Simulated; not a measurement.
# Lu2S2Rb2, PBE: a self-consistent calculation at fixed positions

Program: an electronic-structure code (development build), plane waves with its own PAW datasets. The cell is a known structure type with other elements put in, at an estimated volume. It was generated, and needn't be a real material.

## Input

Lengths are in Å, energies in eV and positions fractional. Keys for the starting density, mixing and convergence are left out.

```yaml
crystal:
  lattice:
    - [4.662587, 0.0, 0.0]
    - [0.0, 4.662587, 0.0]
    - [0.0, 0.0, 7.646264]
  atoms:
    - { symbol: Lu, position: [0.0, 0.0, 0.0] }
    - { symbol: Lu, position: [0.5, 0.5, 0.0] }
    - { symbol: S, position: [0.0, 0.5, 0.1798] }
    - { symbol: S, position: [0.5, 0.0, 0.8202] }
    - { symbol: Rb, position: [0.0, 0.5, 0.6576] }
    - { symbol: Rb, position: [0.5, 0.0, 0.3424] }
kpoints:
  mp_grid: { grid: [4, 4, 3], shift: [0.5, 0.5, 0.0] }
magnetization:
  spin_polarized: false
scf:
  occupations: { method: fermi_dirac }
  lower_state_search: "off"
hamiltonian:
  pseudopotentials: { kind: paw }
  xc: pbe
basis:
  ecutwfc: 420
```

## Result

- Free energy: -37807.3740 eV per cell, -6301.2290 eV per atom (its zero depends on the PAW datasets)
- Energy extrapolated to zero smearing: -37807.2970 eV per cell
- Valence electrons: 80
- k-points at the start of the run: 6
- Spin: not polarised

Electrons near each atom are the smooth valence density's integral over a sphere (radii in Å: Lu 1.40, S 1.32, Rb 1.40). The spheres may overlap, only waves up to 11 Å⁻¹ are summed, and the values aren't ionic charges.

| Atom | Electrons |
|---|---|
| Lu 1 | 23.08 |
| Lu 2 | 23.08 |
| S 3 | 5.40 |
| S 4 | 5.40 |
| Rb 5 | 7.51 |
| Rb 6 | 7.51 |

Long-wave Fourier components of the smooth valence density, as its integral over the cell times exp(-iG·r), in electrons:

| h k l | d, Å | Re | Im |
|---|---|---|---|
| 0 0 1 | 7.646 | 42.7 | 0.00 |
| 0 1 1 | 3.981 | 0.00 | -2.34 |
| 0 1 -1 | 3.981 | 0.00 | 2.34 |
| 1 0 1 | 3.981 | 0.00 | 2.34 |
| 1 0 -1 | 3.981 | 0.00 | -2.34 |
| 0 0 2 | 3.823 | 30.0 | 0.00 |
| 1 1 0 | 3.297 | 20.6 | 0.00 |
| 1 -1 0 | 3.297 | 20.6 | 0.00 |
| 1 1 1 | 3.027 | 36.9 | 0.00 |
| 1 1 -1 | 3.027 | 36.9 | 0.00 |
| 1 -1 1 | 3.027 | 36.9 | 0.00 |
| 1 -1 -1 | 3.027 | 36.9 | 0.00 |
| 0 1 2 | 2.956 | 0.00 | 11.4 |
| 0 1 -2 | 2.956 | 0.00 | -11.4 |

This state isn't known to be the ground state.
